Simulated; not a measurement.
# S4Nb2Sn2, a composed functional: a self-consistent calculation at fixed positions

Program: an electronic-structure code (development build), plane waves with its own PAW datasets. The cell is strained, with displaced atoms. It was generated, and needn't be a real material.

## Input

Lengths are in Å, energies in eV and positions fractional. Keys for the starting density, mixing and convergence are left out.

```yaml
crystal:
  lattice:
    - [3.325662, -0.008248, -0.054258]
    - [-1.669974, 2.886231, 0.057671]
    - [-0.283535, 0.184287, 17.37657]
  atoms:
    - { symbol: S, position: [0.033008, 0.034632, 0.154348] }
    - { symbol: S, position: [0.964508, 0.975762, 0.662052] }
    - { symbol: S, position: [0.989299, 0.009858, 0.33428] }
    - { symbol: S, position: [0.982024, 0.022948, 0.8341] }
    - { symbol: Nb, position: [0.337238, 0.659303, 0.242339] }
    - { symbol: Nb, position: [0.626108, 0.315662, 0.751279] }
    - { symbol: Sn, position: [0.022109, 0.039254, 0.999585] }
    - { symbol: Sn, position: [0.968805, 0.96875, 0.497759] }
kpoints:
  mp_grid: { grid: [6, 6, 1], shift: [0.5, 0.5, 0.5] }
magnetization:
  spin_polarized: false
scf:
  occupations: { method: fermi_dirac, width: 0.0552 }
  lower_state_search: "off"
hamiltonian:
  pseudopotentials: { kind: paw }
  xc: { exchange: { pbe: 0.45, slater: 0.55 }, correlation: vwn5 }
basis:
  ecutwfc: 420
```

## Result

- Free energy: -24541.5235 eV per cell, -3067.6904 eV per atom (its zero depends on the PAW datasets)
- Energy extrapolated to zero smearing: -24541.5078 eV per cell
- Valence electrons: 78
- k-points at the start of the run: 18
- Spin: not polarised

Electrons near each atom are the smooth valence density's integral over a sphere (radii in Å: S 1.32, Nb 1.40, Sn 1.40). The spheres may overlap, only waves up to 11 Å⁻¹ are summed, and the values aren't ionic charges.

| Atom | Electrons |
|---|---|
| S 1 | 5.56 |
| S 2 | 5.52 |
| S 3 | 5.48 |
| S 4 | 5.63 |
| Nb 5 | 11.56 |
| Nb 6 | 11.69 |
| Sn 7 | 12.13 |
| Sn 8 | 12.10 |

Long-wave Fourier components of the smooth valence density, as the integral over the cell of the density times exp(-iG·r), in electrons:

| h k l | d, Å | Re | Im |
|---|---|---|---|
| 0 0 1 | 17.367 | 0.94 | 0.02 |
| 0 0 2 | 8.683 | -7.67 | -0.97 |
| 0 0 3 | 5.789 | -1.64 | -1.21 |
| 0 0 4 | 4.342 | 29.5 | 1.22 |
| 0 0 5 | 3.473 | 1.47 | -0.07 |
| 0 0 6 | 2.894 | 12.9 | 0.67 |
| 1 -1 0 | 2.885 | 20.1 | 1.79 |
| 0 1 0 | 2.882 | 18.8 | -1.56 |
| 1 0 0 | 2.874 | 17.1 | 0.01 |
| 1 -1 -1 | 2.864 | -11.5 | 0.79 |
| 0 1 1 | 2.853 | 10.5 | -2.89 |
| 1 0 -1 | 2.844 | 10.9 | -2.11 |
| 0 1 -1 | 2.833 | -10.8 | -4.61 |
| 1 -1 1 | 2.829 | 11.1 | 1.49 |

This state isn't known to be the ground state.
